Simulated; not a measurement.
# Ag4Se6Ge2, PBE: a self-consistent calculation at fixed positions

Program: an electronic-structure code (development build), plane waves with its own PAW datasets. The cell is a slab in vacuum. It was generated, and needn't be a real material.

## Input

Lengths are in Å, energies in eV and positions fractional. Keys for the starting density, mixing and convergence are left out.

```yaml
crystal:
  lattice:
    - [7.137285, 0.0, 0.0]
    - [0.026631, 6.531163, 0.0]
    - [0.0, 0.0, 16.778271]
  atoms:
    - { symbol: Ag, position: [0.517178, 0.020625, 0.179105] }
    - { symbol: Ag, position: [0.950845, 0.498307, 0.187909] }
    - { symbol: Ag, position: [0.098972, 0.053856, 0.073459] }
    - { symbol: Ag, position: [0.360839, 0.49134, 0.305569] }
    - { symbol: Se, position: [0.09945, 0.692233, 0.302204] }
    - { symbol: Se, position: [0.418995, 0.214395, 0.056154] }
    - { symbol: Se, position: [0.568694, 0.612418, 0.180945] }
    - { symbol: Se, position: [0.93918, 0.101652, 0.196247] }
    - { symbol: Se, position: [0.105298, 0.578445, 0.067258] }
    - { symbol: Se, position: [0.327399, 0.109791, 0.296152] }
    - { symbol: Ge, position: [0.973765, 0.032109, 0.342678] }
    - { symbol: Ge, position: [0.461557, 0.506472, 0.036084] }
kpoints:
  mp_grid: { grid: [3, 3, 1], shift: [0.0, 0.0, 0.0] }
magnetization:
  spin_polarized: false
scf:
  occupations: { method: fermi_dirac }
  lower_state_search: "off"
hamiltonian:
  pseudopotentials: { kind: paw }
  xc: pbe
basis:
  ecutwfc: 420
```

## Result

- Free energy: -71762.0295 eV per cell, -5980.1691 eV per atom (its zero depends on the PAW datasets)
- Energy extrapolated to zero smearing: -71761.8465 eV per cell
- Valence electrons: 200
- k-points at the start of the run: 5
- Spin: not polarised

Electrons near each atom are the smooth valence density's integral over a sphere (radii in Å: Ag 1.40, Se 1.40, Ge 1.40). The spheres may overlap, only waves up to 11 Å⁻¹ are summed, and the values aren't ionic charges.

| Atom | Electrons |
|---|---|
| Ag 1 | 18.04 |
| Ag 2 | 18.13 |
| Ag 3 | 18.00 |
| Ag 4 | 18.15 |
| Se 5 | 15.16 |
| Se 6 | 15.52 |
| Se 7 | 14.89 |
| Se 8 | 15.05 |
| Se 9 | 14.94 |
| Se 10 | 14.98 |
| Ge 11 | 12.64 |
| Ge 12 | 13.30 |

Long-wave Fourier components of the smooth valence density, as its integral over the cell times exp(-iG·r), in electrons:

| h k l | d, Å | Re | Im |
|---|---|---|---|
| 0 0 1 | 16.778 | 62.8 | -146 |
| 0 0 2 | 8.389 | -44.9 | -47.6 |
| 1 0 0 | 7.137 | 6.56 | -43.7 |
| 1 0 1 | 6.568 | -33.3 | -18.7 |
| 1 0 -1 | 6.568 | 17.2 | -0.83 |
| 0 1 0 | 6.531 | -4.38 | -13.2 |
| 0 1 1 | 6.086 | -14.0 | -12.1 |
| 0 1 -1 | 6.086 | -3.62 | -10.6 |
| 0 0 3 | 5.593 | 15.5 | -5.12 |
| 1 0 2 | 5.436 | 3.55 | -1.17 |
| 1 0 -2 | 5.436 | -18.4 | -11.0 |
| 0 1 2 | 5.154 | -13.2 | -4.61 |
| 0 1 -2 | 5.154 | 3.34 | -11.1 |
| 1 1 0 | 4.828 | 6.31 | 15.0 |

This state isn't known to be the ground state.
